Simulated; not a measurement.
# Zn2, r2SCAN: a self-consistent calculation at fixed positions

Program: an electronic-structure code (development build), plane waves with its own PAW datasets. The cell is a known structure type with other elements put in, then strained and with its atoms displaced. It was generated, and needn't be a real material.

## Input

Lengths are in Å, energies in eV and positions fractional. Keys for the starting density, mixing and convergence are left out.

```yaml
crystal:
  lattice:
    - [2.489054, 0.003266, -0.015771]
    - [-1.241699, 2.202984, -0.024412]
    - [-0.025452, -0.060185, 4.054497]
  atoms:
    - { symbol: Zn, position: [0.323333, 0.632565, 0.237383] }
    - { symbol: Zn, position: [0.664747, 0.306332, 0.717232] }
kpoints:
  mp_grid: { grid: [8, 8, 5], shift: [0.0, 0.5, 0.0] }
magnetization:
  spin_polarized: false
scf:
  occupations: { method: fermi_dirac }
  lower_state_search: "off"
hamiltonian:
  pseudopotentials: { kind: paw }
  xc: r2scan
basis:
  ecutwfc: 500
```

## Result

- Free energy: -6650.6758 eV per cell, -3325.3379 eV per atom (its zero depends on the PAW datasets)
- Energy extrapolated to zero smearing: -6650.6714 eV per cell
- Valence electrons: 24
- k-points at the start of the run: 160
- Spin: not polarised

Electrons near each atom are the smooth valence density's integral over a sphere (radii in Å: Zn 1.40). The spheres may overlap, only waves up to 11 Å⁻¹ are summed, and the values aren't ionic charges.

| Atom | Electrons |
|---|---|
| Zn 1 | 12.07 |
| Zn 2 | 12.07 |

Long-wave Fourier components of the smooth valence density, as its integral over the cell times exp(-iG·r), in electrons:

| h k l | d, Å | Re | Im |
|---|---|---|---|
| 0 0 1 | 4.053 | -1.22 | -0.17 |
| 0 1 0 | 2.204 | -7.02 | -1.36 |
| 1 0 0 | 2.169 | -6.49 | -0.24 |
| 1 -1 0 | 2.165 | -6.74 | 1.05 |
| 0 0 2 | 2.026 | -12.2 | -3.58 |
| 0 1 -1 | 1.960 | -10.2 | -0.50 |
| 1 0 -1 | 1.933 | 11.1 | -1.17 |
| 0 1 1 | 1.913 | 10.2 | 3.54 |
| 1 -1 1 | 1.913 | 10.9 | -0.13 |
| 1 -1 -1 | 1.907 | -9.64 | 2.95 |
| 1 0 1 | 1.893 | -10.0 | -1.83 |
| 0 1 -2 | 1.514 | 6.06 | -0.57 |
| 1 0 -2 | 1.500 | 3.40 | -0.86 |
| 1 -1 2 | 1.482 | 3.68 | 0.48 |

This state isn't known to be the ground state.
